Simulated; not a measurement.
# Sn2Cd2S8Ru4, r2SCAN: a self-consistent calculation at fixed positions

Program: an electronic-structure code (development build), plane waves with its own PAW datasets. The cell is a known structure type with other elements put in, then strained and with its atoms displaced. It was generated, and needn't be a real material.

## Input

Lengths are in Å, energies in eV and positions fractional. Keys for the starting density, mixing and convergence are left out.

```yaml
crystal:
  lattice:
    - [8.263918, 0.087866, -0.078972]
    - [0.076964, 7.113564, 0.119333]
    - [-0.064411, 0.111116, 6.657814]
  atoms:
    - { symbol: Sn, position: [0.488126, 0.165141, 0.798044] }
    - { symbol: Sn, position: [0.969826, 0.839069, 0.324054] }
    - { symbol: Cd, position: [0.531059, 0.828141, 0.312691] }
    - { symbol: Cd, position: [0.004337, 0.158278, 0.804362] }
    - { symbol: S, position: [0.489086, 0.175808, 0.201195] }
    - { symbol: S, position: [0.97739, 0.819501, 0.640205] }
    - { symbol: S, position: [0.513491, 0.827252, 0.681634] }
    - { symbol: S, position: [0.990458, 0.146608, 0.18702] }
    - { symbol: S, position: [0.277227, 0.317225, 0.670175] }
    - { symbol: S, position: [0.230642, 0.65422, 0.195272] }
    - { symbol: S, position: [0.715277, 0.311553, 0.66642] }
    - { symbol: S, position: [0.732229, 0.663936, 0.179367] }
    - { symbol: Ru, position: [0.239114, 0.322693, 0.311344] }
    - { symbol: Ru, position: [0.236281, 0.625646, 0.784143] }
    - { symbol: Ru, position: [0.77277, 0.32808, 0.317856] }
    - { symbol: Ru, position: [0.740645, 0.633051, 0.772029] }
kpoints:
  mp_grid: { grid: [2, 3, 3], shift: [0.0, 0.0, 0.0] }
magnetization:
  spin_polarized: false
scf:
  occupations: { method: fermi_dirac, width: 0.0116 }
  lower_state_search: "off"
hamiltonian:
  pseudopotentials: { kind: paw }
  xc: r2scan
basis:
  ecutwfc: 500
```

## Result

- Free energy: -59417.2690 eV per cell, -3713.5793 eV per atom (its zero depends on the PAW datasets)
- Energy extrapolated to zero smearing: -59417.2660 eV per cell
- Valence electrons: 180
- k-points at the start of the run: 10
- Spin: not polarised

Electrons near each atom are the smooth valence density's integral over a sphere (radii in Å: Sn 1.40, Cd 1.40, S 1.32, Ru 1.40). The spheres may overlap, only waves up to 11 Å⁻¹ are summed, and the values aren't ionic charges.

| Atom | Electrons |
|---|---|
| Sn 1 | 12.50 |
| Sn 2 | 12.56 |
| Cd 3 | 18.89 |
| Cd 4 | 18.59 |
| S 5 | 5.26 |
| S 6 | 5.59 |
| S 7 | 5.37 |
| S 8 | 5.46 |
| S 9 | 5.65 |
| S 10 | 5.20 |
| S 11 | 5.50 |
| S 12 | 5.44 |
| Ru 13 | 14.90 |
| Ru 14 | 14.72 |
| Ru 15 | 14.89 |
| Ru 16 | 14.87 |

Long-wave Fourier components of the smooth valence density, as its integral over the cell times exp(-iG·r), in electrons:

| h k l | d, Å | Re | Im |
|---|---|---|---|
| 1 0 0 | 8.261 | 1.55 | 5.61 |
| 0 1 0 | 7.109 | -1.31 | -4.34 |
| 0 0 1 | 6.654 | -11.9 | 1.36 |
| 1 1 0 | 5.448 | -6.63 | -7.31 |
| 1 -1 0 | 5.331 | 8.82 | 13.4 |
| 1 0 -1 | 5.233 | -1.52 | -11.1 |
| 1 0 1 | 5.133 | 7.82 | 2.56 |
| 0 1 1 | 4.942 | 4.69 | -9.75 |
| 0 1 -1 | 4.778 | -4.52 | 0.12 |
| 1 1 1 | 4.242 | 2.46 | 6.61 |
| 1 -1 -1 | 4.240 | -5.39 | -3.13 |
| 1 1 -1 | 4.189 | 5.09 | -9.66 |
| 2 0 0 | 4.131 | 2.93 | -4.11 |
| 1 -1 1 | 4.085 | 5.83 | 4.11 |

This state isn't known to be the ground state.
